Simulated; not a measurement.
# Rh6B4Ce2, PBE: a self-consistent calculation at fixed positions

Program: an electronic-structure code (development build), plane waves with its own PAW datasets. The cell is strained, with displaced atoms. It was generated, and needn't be a real material.

## Input

Lengths are in Å, energies in eV and positions fractional. Keys for the starting density, mixing and convergence are left out.

```yaml
crystal:
  lattice:
    - [5.336995, -0.136724, 0.047102]
    - [-2.786904, 4.628171, -0.01608]
    - [0.053044, 0.009715, 6.535323]
  atoms:
    - { symbol: Rh, position: [0.007728, 0.485205, 0.260791] }
    - { symbol: Rh, position: [0.003522, 0.493576, 0.757289] }
    - { symbol: Rh, position: [0.493639, 0.985832, 0.252479] }
    - { symbol: Rh, position: [0.502435, 0.001951, 0.747234] }
    - { symbol: Rh, position: [0.510907, 0.504004, 0.25171] }
    - { symbol: Rh, position: [0.470054, 0.481142, 0.760198] }
    - { symbol: B, position: [0.319711, 0.663014, 0.003229] }
    - { symbol: B, position: [0.342348, 0.686146, 0.50845] }
    - { symbol: B, position: [0.666931, 0.338039, 0.002894] }
    - { symbol: B, position: [0.6706, 0.340169, 0.499216] }
    - { symbol: Ce, position: [0.002538, 0.991223, 0.995226] }
    - { symbol: Ce, position: [0.993603, 0.981875, 0.495752] }
kpoints:
  mp_grid: { grid: [4, 4, 3], shift: [0.0, 0.5, 0.0] }
magnetization:
  spin_polarized: false
scf:
  occupations: { method: fermi_dirac }
  lower_state_search: "off"
hamiltonian:
  pseudopotentials: { kind: paw }
  xc: pbe
basis:
  ecutwfc: 420
```

## Result

- Free energy: -52199.8267 eV per cell, -4349.9856 eV per atom (its zero depends on the PAW datasets)
- Energy extrapolated to zero smearing: -52199.6648 eV per cell
- Valence electrons: 138
- k-points at the start of the run: 24
- Spin: not polarised

Electrons near each atom are the smooth valence density's integral over a sphere (radii in Å: Rh 1.40, B 1.15, Ce 1.40). The spheres may overlap, only waves up to 11 Å⁻¹ are summed, and the values aren't ionic charges.

| Atom | Electrons |
|---|---|
| Rh 1 | 16.73 |
| Rh 2 | 16.76 |
| Rh 3 | 16.70 |
| Rh 4 | 16.71 |
| Rh 5 | 16.61 |
| Rh 6 | 16.63 |
| B 7 | 2.99 |
| B 8 | 3.01 |
| B 9 | 2.90 |
| B 10 | 2.91 |
| Ce 11 | 9.44 |
| Ce 12 | 9.44 |

Long-wave Fourier components of the smooth valence density, as its integral over the cell times exp(-iG·r), in electrons:

| h k l | d, Å | Re | Im |
|---|---|---|---|
| 0 0 1 | 6.535 | -0.02 | 0.04 |
| 1 -1 0 | 4.708 | -16.5 | 2.59 |
| 0 1 0 | 4.555 | -16.3 | -0.58 |
| 1 0 0 | 4.501 | -16.0 | -2.75 |
| 1 -1 1 | 3.844 | 1.45 | -0.19 |
| 1 -1 -1 | 3.796 | 1.33 | 0.15 |
| 0 1 1 | 3.744 | 1.34 | -0.44 |
| 1 0 1 | 3.735 | 1.96 | -0.40 |
| 0 1 -1 | 3.730 | -3.32 | -0.69 |
| 1 0 -1 | 3.679 | -2.58 | -0.86 |
| 0 0 2 | 3.267 | -51.7 | 4.62 |
| 1 -1 2 | 2.701 | 24.2 | -3.52 |
| 1 -2 0 | 2.699 | -8.20 | -2.04 |
| 1 -1 -2 | 2.668 | 24.2 | -3.14 |

This state isn't known to be the ground state.
